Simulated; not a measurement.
# LiB2Ru3, PBE with spin-orbit coupling: a self-consistent calculation at fixed positions

Program: an electronic-structure code (development build), plane waves with its own PAW datasets. The cell is a known structure type with other elements put in, at an estimated volume. It was generated, and needn't be a real material.

## Input

Lengths are in Å, energies in eV and positions fractional. Keys for the starting density, mixing and convergence are left out.

```yaml
crystal:
  lattice:
    - [5.09793438, 0.0, 0.0]
    - [-2.54896719, 4.4149429, 0.0]
    - [0.0, 0.0, 2.80650904]
  atoms:
    - { symbol: Li, position: [0.0, 0.0, 0.0] }
    - { symbol: B, position: [0.3333, 0.6667, 0.0] }
    - { symbol: B, position: [0.6666, 0.3333, 0.0] }
    - { symbol: Ru, position: [0.5, 0.0, 0.5], spin: 2, spin_axis: [0.0, 0.0, 1.0] }
    - { symbol: Ru, position: [0.5, 0.5, 0.5], spin: 2, spin_axis: [0.0, 0.0, 1.0] }
    - { symbol: Ru, position: [0.0, 0.5, 0.5], spin: 2, spin_axis: [0.0, 0.0, 1.0] }
kpoints:
  mp_grid: { grid: [4, 4, 6], shift: [0.0, 0.0, 0.5] }
magnetization:
  noncollinear: true
  spin_orbit: true
scf:
  occupations: { method: fermi_dirac }
hamiltonian:
  pseudopotentials: { kind: paw_fr }
  xc: pbe
basis:
  ecutwfc: 420
```

## Result

- Free energy: -18155.2409 eV per cell, -3025.8735 eV per atom (its zero depends on the PAW datasets)
- Energy extrapolated to zero smearing: -18155.1376 eV per cell
- Valence electrons: 57
- k-points at the start of the run: 30
- Spin: spinor wavefunctions, with every site's spin moment under 0.01 μB

Electrons near each atom are the smooth valence density's integral over a sphere (radii in Å: Li 1.40, B 1.15, Ru 1.40). The spheres may overlap, only waves up to 11 Å⁻¹ are summed, and the values aren't ionic charges.

| Atom | Electrons |
|---|---|
| Li 1 | 2.90 |
| B 2 | 3.90 |
| B 3 | 3.90 |
| Ru 4 | 16.08 |
| Ru 5 | 16.08 |
| Ru 6 | 16.08 |

Long-wave Fourier components of the smooth valence density, as its integral over the cell times exp(-iG·r), in electrons:

| h k l | d, Å | Re | Im |
|---|---|---|---|
| 0 1 0 | 4.415 | -12.3 | 0.00 |
| 1 0 0 | 4.415 | -12.3 | 0.00 |
| 1 -1 0 | 4.415 | -12.3 | 0.00 |
| 0 0 1 | 2.807 | -22.7 | 0.00 |
| 1 1 0 | 2.549 | -4.39 | 0.00 |
| 1 -2 0 | 2.549 | -4.39 | 0.00 |
| 2 -1 0 | 2.549 | -4.39 | 0.00 |
| 0 1 1 | 2.369 | 8.14 | 0.00 |
| 0 1 -1 | 2.369 | 8.14 | 0.00 |
| 1 0 1 | 2.369 | 8.14 | 0.00 |
| 1 0 -1 | 2.369 | 8.14 | 0.00 |
| 1 -1 1 | 2.369 | 8.14 | 0.00 |
| 1 -1 -1 | 2.369 | 8.14 | 0.00 |
| 0 2 0 | 2.208 | 21.0 | 0.00 |

This state isn't known to be the ground state.
